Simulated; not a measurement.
# Tl2Na2, r2SCAN: a self-consistent calculation at fixed positions

Program: an electronic-structure code (development build), plane waves with its own PAW datasets. The cell is a known structure type with other elements put in, at an estimated volume, with no exact symmetry. It was generated, and needn't be a real material.

## Input

Lengths are in Å, energies in eV and positions fractional. Keys for the starting density, mixing and convergence are left out.

```yaml
crystal:
  lattice:
    - [0.01321893, 3.68107568, 3.65064255]
    - [3.66833998, 7.62e-05, 3.66378629]
    - [3.65054029, 3.67641872, 0.01787589]
  atoms:
    - { symbol: Tl, position: [0.520657, 0.505975, 0.494423] }
    - { symbol: Tl, position: [0.764422, 0.754485, 0.740567] }
    - { symbol: Na, position: [0.986609, 0.98228, 0.005391] }
    - { symbol: Na, position: [0.251407, 0.273669, 0.248548] }
kpoints:
  mp_grid: { grid: [4, 4, 4], shift: [0.5, 0.0, 0.0] }
magnetization:
  spin_polarized: false
scf:
  occupations: { method: fermi_dirac }
  lower_state_search: "off"
hamiltonian:
  pseudopotentials: { kind: paw }
  xc: r2scan
basis:
  ecutwfc: 500
```

## Result

- Free energy: -25894.9893 eV per cell, -6473.7473 eV per atom (its zero depends on the PAW datasets)
- Energy extrapolated to zero smearing: -25894.9735 eV per cell
- Valence electrons: 44
- k-points at the start of the run: 32
- Spin: not polarised

Electrons near each atom are the smooth valence density's integral over a sphere (radii in Å: Tl 1.40, Na 1.40). The spheres may overlap, only waves up to 11 Å⁻¹ are summed, and the values aren't ionic charges.

| Atom | Electrons |
|---|---|
| Tl 1 | 11.35 |
| Tl 2 | 11.34 |
| Na 3 | 8.29 |
| Na 4 | 8.29 |

Long-wave Fourier components of the smooth valence density, as its integral over the cell times exp(-iG·r), in electrons:

| h k l | d, Å | Re | Im |
|---|---|---|---|
| 1 1 1 | 4.238 | -1.34 | 0.50 |
| 0 1 0 | 4.238 | -2.75 | 3.12 |
| 1 0 0 | 4.218 | -1.01 | 3.64 |
| 0 0 1 | 4.210 | -2.32 | 1.24 |
| 1 0 1 | 3.679 | -0.04 | -0.18 |
| 0 1 1 | 3.653 | 0.05 | 1.27 |
| 1 1 0 | 3.648 | -0.11 | 2.10 |
| 1 -1 0 | 2.594 | 23.9 | -0.19 |
| 1 2 1 | 2.592 | 23.3 | -1.62 |
| 2 1 1 | 2.592 | 23.4 | -1.81 |
| 1 1 2 | 2.590 | 23.7 | -0.63 |
| 0 1 -1 | 2.589 | 23.7 | -0.99 |
| 1 0 -1 | 2.570 | 23.6 | -1.17 |
| 2 1 2 | 2.217 | 0.76 | 1.06 |

This state isn't known to be the ground state.
